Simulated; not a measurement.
# Mo2Cl4, PBE: a self-consistent calculation at fixed positions

Program: an electronic-structure code (development build), plane waves with its own PAW datasets. The cell is a known structure type with other elements put in, then strained and with its atoms displaced. It was generated, and needn't be a real material.

## Input

Lengths are in Å, energies in eV and positions fractional. Keys for the starting density, mixing and convergence are left out.

```yaml
crystal:
  lattice:
    - [6.168377, -0.064173, 0.047142]
    - [-0.071155, 6.721727, -0.05932]
    - [0.027525, -0.031236, 3.717352]
  atoms:
    - { symbol: Mo, position: [0.005488, 0.982038, 0.009486] }
    - { symbol: Mo, position: [0.49866, 0.489964, 0.503546] }
    - { symbol: Cl, position: [0.266046, 0.339572, 0.945984] }
    - { symbol: Cl, position: [0.719472, 0.64085, 0.990588] }
    - { symbol: Cl, position: [0.784477, 0.151319, 0.510342] }
    - { symbol: Cl, position: [0.236446, 0.855295, 0.478674] }
kpoints:
  mp_grid: { grid: [3, 3, 5], shift: [0.5, 0.5, 0.0] }
magnetization:
  spin_polarized: false
scf:
  occupations: { method: fermi_dirac }
  lower_state_search: "off"
hamiltonian:
  pseudopotentials: { kind: paw }
  xc: pbe
basis:
  ecutwfc: 420
```

## Result

- Free energy: -14229.7718 eV per cell, -2371.6286 eV per atom (its zero depends on the PAW datasets)
- Energy extrapolated to zero smearing: -14229.5774 eV per cell
- Valence electrons: 56
- k-points at the start of the run: 23
- Spin: not polarised

Electrons near each atom are the smooth valence density's integral over a sphere (radii in Å: Mo 1.40, Cl 1.28). The spheres may overlap, only waves up to 11 Å⁻¹ are summed, and the values aren't ionic charges.

| Atom | Electrons |
|---|---|
| Mo 1 | 12.28 |
| Mo 2 | 12.33 |
| Cl 3 | 6.24 |
| Cl 4 | 6.23 |
| Cl 5 | 6.20 |
| Cl 6 | 6.23 |

Long-wave Fourier components of the smooth valence density, as its integral over the cell times exp(-iG·r), in electrons:

| h k l | d, Å | Re | Im |
|---|---|---|---|
| 0 1 0 | 6.720 | 0.13 | 0.00 |
| 1 0 0 | 6.167 | 0.05 | -0.70 |
| 1 -1 0 | 4.591 | 22.7 | -1.92 |
| 1 1 0 | 4.497 | 22.3 | -0.01 |
| 0 0 1 | 3.717 | -0.24 | 1.12 |
| 0 2 0 | 3.360 | 12.1 | 2.77 |
| 0 1 -1 | 3.276 | 5.87 | 3.21 |
| 0 1 1 | 3.229 | 9.01 | -0.23 |
| 1 0 1 | 3.204 | 14.3 | -0.88 |
| 1 0 -1 | 3.163 | 13.6 | 0.82 |
| 2 0 0 | 3.083 | 2.20 | -0.17 |
| 1 -2 0 | 2.977 | -13.1 | -0.45 |
| 1 2 0 | 2.925 | 12.4 | 0.91 |
| 1 -1 1 | 2.921 | 9.34 | 0.01 |

This state isn't known to be the ground state.
